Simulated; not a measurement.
# Ba2Fe2Sb2F2, PBE with spin-orbit coupling: a self-consistent calculation at fixed positions

Program: an electronic-structure code (development build), plane waves with its own PAW datasets. The cell is a known structure type with other elements put in, at an estimated volume. It was generated, and needn't be a real material.

## Input

Lengths are in Å, energies in eV and positions fractional. Keys for the starting density, mixing and convergence are left out.

```yaml
crystal:
  lattice:
    - [4.336195, 0.0, 0.0]
    - [0.0, 4.336195, 0.0]
    - [0.0, 0.0, 9.223127]
  atoms:
    - { symbol: Ba, position: [0.25, 0.25, 0.35865] }
    - { symbol: Ba, position: [0.75, 0.75, 0.64135] }
    - { symbol: Fe, position: [0.25, 0.75, 0.0], spin: 4, spin_axis: [0.0, 0.0, 1.0] }
    - { symbol: Fe, position: [0.75, 0.25, 0.0], spin: -4, spin_axis: [0.0, 0.0, 1.0] }
    - { symbol: Sb, position: [0.25, 0.25, 0.81486] }
    - { symbol: Sb, position: [0.75, 0.75, 0.18514] }
    - { symbol: F, position: [0.25, 0.75, 0.5] }
    - { symbol: F, position: [0.75, 0.25, 0.5] }
kpoints:
  mp_grid: { grid: [4, 4, 2], shift: [0.5, 0.5, 0.5] }
magnetization:
  noncollinear: true
  spin_orbit: true
scf:
  occupations: { method: fermi_dirac }
hamiltonian:
  pseudopotentials: { kind: paw_fr }
  xc: pbe
basis:
  ecutwfc: 420
```

## Result

- Free energy: -35467.0563 eV per cell, -4433.3820 eV per atom (its zero depends on the PAW datasets)
- Energy extrapolated to zero smearing: -35466.9536 eV per cell
- Valence electrons: 96
- k-points at the start of the run: 6
- Spin: spinor wavefunctions
- Total spin moment of the cell: about (0.0, 0.0, 0.0) μB

Electrons near each atom are the smooth valence density's integral over a sphere (radii in Å: Ba 1.40, Fe 1.40, Sb 1.40, F 0.96). The spheres may overlap, only waves up to 11 Å⁻¹ are summed, and the values aren't ionic charges. The spin moments are the program's own, under a smooth weight round each atom that overlaps its neighbours', so an atom can show some of a neighbour's spin and they needn't add up to the total.

| Atom | Electrons | Spin moment (x, y, z), μB |
|---|---|---|
| Ba 1 | 7.44 | 0.00, 0.00, 0.00 |
| Ba 2 | 7.44 | 0.00, 0.00, 0.00 |
| Fe 3 | 15.20 | 0.00, 0.00, 2.64 |
| Fe 4 | 15.20 | 0.00, 0.00, -2.64 |
| Sb 5 | 13.24 | 0.00, 0.00, 0.00 |
| Sb 6 | 13.24 | 0.00, 0.00, 0.00 |
| F 7 | 6.74 | 0.00, 0.00, 0.00 |
| F 8 | 6.74 | 0.00, 0.00, 0.00 |

Long-wave Fourier components of the smooth valence density, as its integral over the cell times exp(-iG·r), in electrons:

| h k l | d, Å | Re | Im |
|---|---|---|---|
| 0 0 1 | 9.223 | 17.2 | 0.00 |
| 0 0 2 | 4.612 | 21.4 | 0.00 |
| 0 1 1 | 3.924 | 11.9 | 0.00 |
| 0 1 -1 | 3.924 | -11.9 | 0.00 |
| 1 0 1 | 3.924 | 11.9 | 0.00 |
| 1 0 -1 | 3.924 | -11.9 | 0.00 |
| 0 1 2 | 3.159 | 20.9 | 0.00 |
| 0 1 -2 | 3.159 | -20.9 | 0.00 |
| 1 0 2 | 3.159 | 20.9 | 0.00 |
| 1 0 -2 | 3.159 | -20.9 | 0.00 |
| 0 0 3 | 3.074 | 1.15 | 0.00 |
| 1 1 0 | 3.066 | 8.89 | 0.00 |
| 1 -1 0 | 3.066 | -8.89 | 0.00 |
| 1 1 1 | 2.910 | 8.77 | 0.00 |

This state isn't known to be the ground state.
